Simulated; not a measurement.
# Ca7As4, PBE: a self-consistent calculation at fixed positions

Program: an electronic-structure code (development build), plane waves with its own PAW datasets. The cell is a crystal's, with a point defect. It was generated, and needn't be a real material.

## Input

Lengths are in Å, energies in eV and positions fractional. Keys for the starting density, mixing and convergence are left out.

```yaml
crystal:
  lattice:
    - [-2.366671, 2.427899, 7.753465]
    - [4.438689, -0.143049, -0.045111]
    - [-0.286098, 8.912301, 0.152706]
  atoms:
    - { symbol: Ca, position: [0.003064, 0.010248, 0.237597] }
    - { symbol: Ca, position: [0.993033, 0.986851, 0.763473] }
    - { symbol: Ca, position: [0.99343, 0.506843, 0.001245] }
    - { symbol: Ca, position: [0.661155, 0.336837, 0.825972] }
    - { symbol: Ca, position: [0.66393, 0.32554, 0.327859] }
    - { symbol: Ca, position: [0.352901, 0.681264, 0.661235] }
    - { symbol: Ca, position: [0.342501, 0.664521, 0.16381] }
    - { symbol: As, position: [0.259785, 0.1287, 0.94346] }
    - { symbol: As, position: [0.276847, 0.156778, 0.439276] }
    - { symbol: As, position: [0.737625, 0.84841, 0.573387] }
    - { symbol: As, position: [0.725104, 0.867865, 0.068408] }
kpoints:
  mp_grid: { grid: [3, 4, 2], shift: [0.5, 0.0, 0.0] }
magnetization:
  spin_polarized: false
scf:
  occupations: { method: cold, width: 0.1622 }
  lower_state_search: "off"
hamiltonian:
  pseudopotentials: { kind: paw }
  xc: pbe
basis:
  ecutwfc: 420
```

## Result

- Free energy: -32151.5937 eV per cell, -2922.8722 eV per atom (its zero depends on the PAW datasets)
- Energy extrapolated to zero smearing: -32151.6006 eV per cell
- Valence electrons: 130
- k-points at the start of the run: 14
- Spin: not polarised

Electrons near each atom are the smooth valence density's integral over a sphere (radii in Å: Ca 1.40, As 1.40). The spheres may overlap, only waves up to 11 Å⁻¹ are summed, and the values aren't ionic charges.

| Atom | Electrons |
|---|---|
| Ca 1 | 8.55 |
| Ca 2 | 8.54 |
| Ca 3 | 8.67 |
| Ca 4 | 8.42 |
| Ca 5 | 8.43 |
| Ca 6 | 8.41 |
| Ca 7 | 8.41 |
| As 8 | 14.17 |
| As 9 | 14.01 |
| As 10 | 14.04 |
| As 11 | 14.17 |

Long-wave Fourier components of the smooth valence density, as its integral over the cell times exp(-iG·r), in electrons:

| h k l | d, Å | Re | Im |
|---|---|---|---|
| 0 0 1 | 8.471 | 10.4 | -0.05 |
| 1 0 0 | 7.688 | 0.67 | 1.24 |
| 1 0 1 | 6.830 | 9.06 | 0.40 |
| 1 0 -1 | 4.983 | 11.2 | -0.45 |
| 1 0 2 | 4.310 | 12.1 | -2.81 |
| 1 -1 0 | 4.279 | 28.0 | -0.25 |
| 0 1 0 | 4.237 | 24.0 | 0.56 |
| 0 0 2 | 4.235 | 12.2 | -3.61 |
| 1 -1 1 | 4.053 | -5.76 | 1.23 |
| 2 0 1 | 3.991 | 6.64 | -3.25 |
| 2 0 0 | 3.844 | -35.8 | 1.44 |
| 0 1 1 | 3.838 | -6.03 | 1.00 |
| 0 1 -1 | 3.743 | -0.54 | 0.29 |
| 1 -1 -1 | 3.622 | -8.07 | -0.54 |

This state isn't known to be the ground state.
